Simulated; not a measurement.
# K2SeI5, r2SCAN: a self-consistent calculation at fixed positions

Program: an electronic-structure code (development build), plane waves with its own PAW datasets. The cell is a crystal's, with a point defect. It was generated, and needn't be a real material.

## Input

Lengths are in Å, energies in eV and positions fractional. Keys for the starting density, mixing and convergence are left out.

```yaml
crystal:
  lattice:
    - [-0.011448, 5.603545, 5.616889]
    - [5.582021, -0.007989, 5.61343]
    - [5.572706, 5.590772, 0.001326]
  atoms:
    - { symbol: K, position: [0.25991, 0.21109, 0.287109] }
    - { symbol: K, position: [0.742657, 0.773443, 0.782582] }
    - { symbol: Se, position: [0.962067, 0.042365, 0.962417] }
    - { symbol: I, position: [0.818048, 0.211437, 0.186049] }
    - { symbol: I, position: [0.211815, 0.774499, 0.261816] }
    - { symbol: I, position: [0.267039, 0.751469, 0.792611] }
    - { symbol: I, position: [0.807092, 0.243894, 0.730311] }
    - { symbol: I, position: [0.252959, 0.221041, 0.771054] }
kpoints:
  mp_grid: { grid: [3, 3, 3], shift: [0.0, 0.5, 0.0] }
magnetization:
  spin_polarized: false
scf:
  occupations: { method: cold, width: 0.0633 }
  lower_state_search: "off"
hamiltonian:
  pseudopotentials: { kind: paw }
  xc: r2scan
total_charge: -1
basis:
  ecutwfc: 500
```

## Result

- Free energy: -46199.4281 eV per cell, -5774.9285 eV per atom (its zero depends on the PAW datasets)
- Energy extrapolated to zero smearing: -46199.4281 eV per cell
- Valence electrons: 120
- k-points at the start of the run: 14
- Spin: not polarised

Electrons near each atom are the smooth valence density's integral over a sphere (radii in Å: K 1.40, Se 1.40, I 1.40). The spheres may overlap, only waves up to 11 Å⁻¹ are summed, and the values aren't ionic charges.

| Atom | Electrons |
|---|---|
| K 1 | 7.79 |
| K 2 | 7.78 |
| Se 3 | 15.78 |
| I 4 | 15.37 |
| I 5 | 15.17 |
| I 6 | 15.20 |
| I 7 | 15.39 |
| I 8 | 15.25 |

Long-wave Fourier components of the smooth valence density, as its integral over the cell times exp(-iG·r), in electrons:

| h k l | d, Å | Re | Im |
|---|---|---|---|
| 1 0 0 | 6.476 | 26.3 | -14.0 |
| 0 1 0 | 6.471 | 26.2 | -18.0 |
| 1 1 1 | 6.459 | 24.6 | -13.0 |
| 0 0 1 | 6.457 | 22.6 | 19.0 |
| 1 1 0 | 5.614 | 42.1 | -10.7 |
| 1 0 1 | 5.601 | 12.6 | 2.79 |
| 0 1 1 | 5.583 | 17.5 | -2.96 |
| 2 1 1 | 3.967 | 11.3 | -1.76 |
| 0 1 -1 | 3.964 | 10.1 | -3.36 |
| 1 -1 0 | 3.962 | -9.86 | 11.8 |
| 1 0 -1 | 3.960 | 14.1 | 6.66 |
| 1 2 1 | 3.958 | 13.6 | -9.11 |
| 1 1 2 | 3.947 | -9.74 | 1.42 |
| 2 1 0 | 3.385 | 23.0 | 9.82 |

This state isn't known to be the ground state.
